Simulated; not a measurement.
# Ba2CoO6S, r2SCANh: a self-consistent calculation at fixed positions

Program: an electronic-structure code (development build), plane waves with its own PAW datasets. The cell is a known structure type with other elements put in, at an estimated volume. It was generated, and needn't be a real material.

## Input

Lengths are in Å, energies in eV and positions fractional. Keys for the starting density, mixing and convergence are left out.

```yaml
crystal:
  lattice:
    - [0.0, 4.152647, 4.152647]
    - [4.152647, 0.0, 4.152647]
    - [4.152647, 4.152647, 0.0]
  atoms:
    - { symbol: Ba, position: [0.25, 0.25, 0.25] }
    - { symbol: Ba, position: [0.75, 0.75, 0.75] }
    - { symbol: Co, position: [0.0, 0.0, 0.0] }
    - { symbol: O, position: [0.7375, 0.2625, 0.2625] }
    - { symbol: O, position: [0.2625, 0.7375, 0.2625] }
    - { symbol: O, position: [0.2625, 0.7375, 0.7375] }
    - { symbol: O, position: [0.7375, 0.2625, 0.7375] }
    - { symbol: O, position: [0.2625, 0.2625, 0.7375] }
    - { symbol: O, position: [0.7375, 0.7375, 0.2625] }
    - { symbol: S, position: [0.5, 0.5, 0.5] }
kpoints:
  mp_grid: { grid: [2, 2, 2], shift: [0, 0, 0] }
magnetization:
  spin_polarized: false
scf:
  occupations: { method: fermi_dirac }
hamiltonian:
  pseudopotentials: { kind: paw }
  xc: r2scanh
basis:
  ecutwfc: 500
```

## Result

The hybrid ran on the mesh above. Its free energy and density were then corrected to a 4×4×4 mesh, by adding the change that an r2SCAN run showed between the two meshes.

- Free energy: -21373.7808 eV per cell, -2137.3781 eV per atom (its zero depends on the PAW datasets)
- Valence electrons: 79
- k-points at the start of the run: 3
- Spin: not polarised

Electrons near each atom are the smooth valence density's integral over a sphere (radii in Å: Ba 1.40, Co 1.39, O 0.95, S 1.32). The spheres may overlap, only waves up to 11 Å⁻¹ are summed, and the values aren't ionic charges.

| Atom | Electrons |
|---|---|
| Ba 1 | 7.34 |
| Ba 2 | 7.34 |
| Co 3 | 16.07 |
| O 4 | 5.57 |
| O 5 | 5.57 |
| O 6 | 5.57 |
| O 7 | 5.57 |
| O 8 | 5.57 |
| O 9 | 5.57 |
| S 10 | 5.37 |

Long-wave Fourier components of the smooth valence density, as its integral over the cell times exp(-iG·r), in electrons:

| h k l | d, Å | Re | Im |
|---|---|---|---|
| 0 0 1 | 4.795 | 8.16 | 0.00 |
| 0 1 0 | 4.795 | 8.16 | 0.00 |
| 1 0 0 | 4.795 | 8.16 | 0.00 |
| 1 1 1 | 4.795 | 8.16 | 0.00 |
| 0 1 1 | 4.153 | 17.1 | 0.00 |
| 1 0 1 | 4.153 | 17.1 | 0.00 |
| 1 1 0 | 4.153 | 17.1 | 0.00 |
| 0 1 -1 | 2.936 | 12.2 | 0.00 |
| 1 0 -1 | 2.936 | 12.2 | 0.00 |
| 1 1 2 | 2.936 | 12.2 | 0.00 |
| 1 2 1 | 2.936 | 12.2 | 0.00 |
| 1 -1 0 | 2.936 | 12.2 | 0.00 |
| 2 1 1 | 2.936 | 12.2 | 0.00 |
| 0 1 2 | 2.504 | 10.3 | 0.00 |

This state isn't known to be the ground state.
